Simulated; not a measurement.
# Te4Gd4S8, r2SCAN: a self-consistent calculation at fixed positions

Program: an electronic-structure code (development build), plane waves with its own PAW datasets. The cell is a known structure type with other elements put in, then strained and with its atoms displaced. It was generated, and needn't be a real material.

## Input

Lengths are in Å, energies in eV and positions fractional. Keys for the starting density, mixing and convergence are left out.

```yaml
crystal:
  lattice:
    - [6.785193, -0.022797, -0.125768]
    - [-0.024993, 7.768281, 0.094194]
    - [-1.155118, 0.092605, 7.010059]
  atoms:
    - { symbol: Te, position: [0.426309, 0.137374, 0.451812] }
    - { symbol: Te, position: [0.598477, 0.675824, 0.035893] }
    - { symbol: Te, position: [0.584817, 0.833074, 0.560659] }
    - { symbol: Te, position: [0.379635, 0.366948, 0.932628] }
    - { symbol: Gd, position: [0.818418, 0.083765, 0.184987] }
    - { symbol: Gd, position: [0.190808, 0.560217, 0.325046] }
    - { symbol: Gd, position: [0.178289, 0.913239, 0.813309] }
    - { symbol: Gd, position: [0.794861, 0.433863, 0.705989] }
    - { symbol: S, position: [0.397146, 0.606222, 0.719961] }
    - { symbol: S, position: [0.597694, 0.12031, 0.794625] }
    - { symbol: S, position: [0.593646, 0.372982, 0.284359] }
    - { symbol: S, position: [0.396467, 0.892118, 0.205392] }
    - { symbol: S, position: [0.104793, 0.212914, 0.528962] }
    - { symbol: S, position: [0.929053, 0.738764, 0.009491] }
    - { symbol: S, position: [0.934827, 0.768532, 0.519204] }
    - { symbol: S, position: [0.034474, 0.299715, 0.012125] }
kpoints:
  mp_grid: { grid: [3, 3, 3], shift: [0.0, 0.0, 0.5] }
magnetization:
  spin_polarized: false
scf:
  occupations: { method: fermi_dirac, width: 0.1177 }
  lower_state_search: standard
hamiltonian:
  pseudopotentials: { kind: paw }
  xc: r2scan
basis:
  ecutwfc: 500
```

## Result

- Free energy: -72588.6009 eV per cell, -4536.7876 eV per atom (its zero depends on the PAW datasets)
- Energy extrapolated to zero smearing: -72588.2456 eV per cell
- Valence electrons: 184
- k-points at the start of the run: 14
- Spin: not polarised

Electrons near each atom are the smooth valence density's integral over a sphere (radii in Å: Te 1.40, Gd 1.40, S 1.32). The spheres may overlap, only waves up to 11 Å⁻¹ are summed, and the values aren't ionic charges.

| Atom | Electrons |
|---|---|
| Te 1 | 14.27 |
| Te 2 | 14.28 |
| Te 3 | 14.28 |
| Te 4 | 14.22 |
| Gd 5 | 15.81 |
| Gd 6 | 15.76 |
| Gd 7 | 15.84 |
| Gd 8 | 15.82 |
| S 9 | 5.64 |
| S 10 | 5.44 |
| S 11 | 5.41 |
| S 12 | 5.44 |
| S 13 | 5.40 |
| S 14 | 5.50 |
| S 15 | 5.42 |
| S 16 | 5.47 |

Long-wave Fourier components of the smooth valence density, as its integral over the cell times exp(-iG·r), in electrons:

| h k l | d, Å | Re | Im |
|---|---|---|---|
| 0 1 0 | 7.766 | -1.61 | 2.99 |
| 0 0 1 | 6.986 | 1.86 | 5.80 |
| 1 0 0 | 6.674 | -20.9 | -0.36 |
| 1 0 -1 | 5.331 | 4.06 | 5.21 |
| 0 1 1 | 5.259 | -12.1 | -2.67 |
| 0 1 -1 | 5.131 | -4.42 | 4.07 |
| 1 -1 0 | 5.067 | -0.62 | 3.50 |
| 1 1 0 | 5.056 | -0.18 | 0.46 |
| 1 0 1 | 4.441 | 4.01 | 0.77 |
| 1 -1 -1 | 4.438 | -7.27 | -0.13 |
| 1 1 -1 | 4.354 | -4.91 | -3.93 |
| 0 2 0 | 3.883 | 2.54 | 2.70 |
| 1 1 1 | 3.879 | 48.2 | -0.44 |
| 1 -1 1 | 3.832 | 49.4 | 8.01 |

This state isn't known to be the ground state.
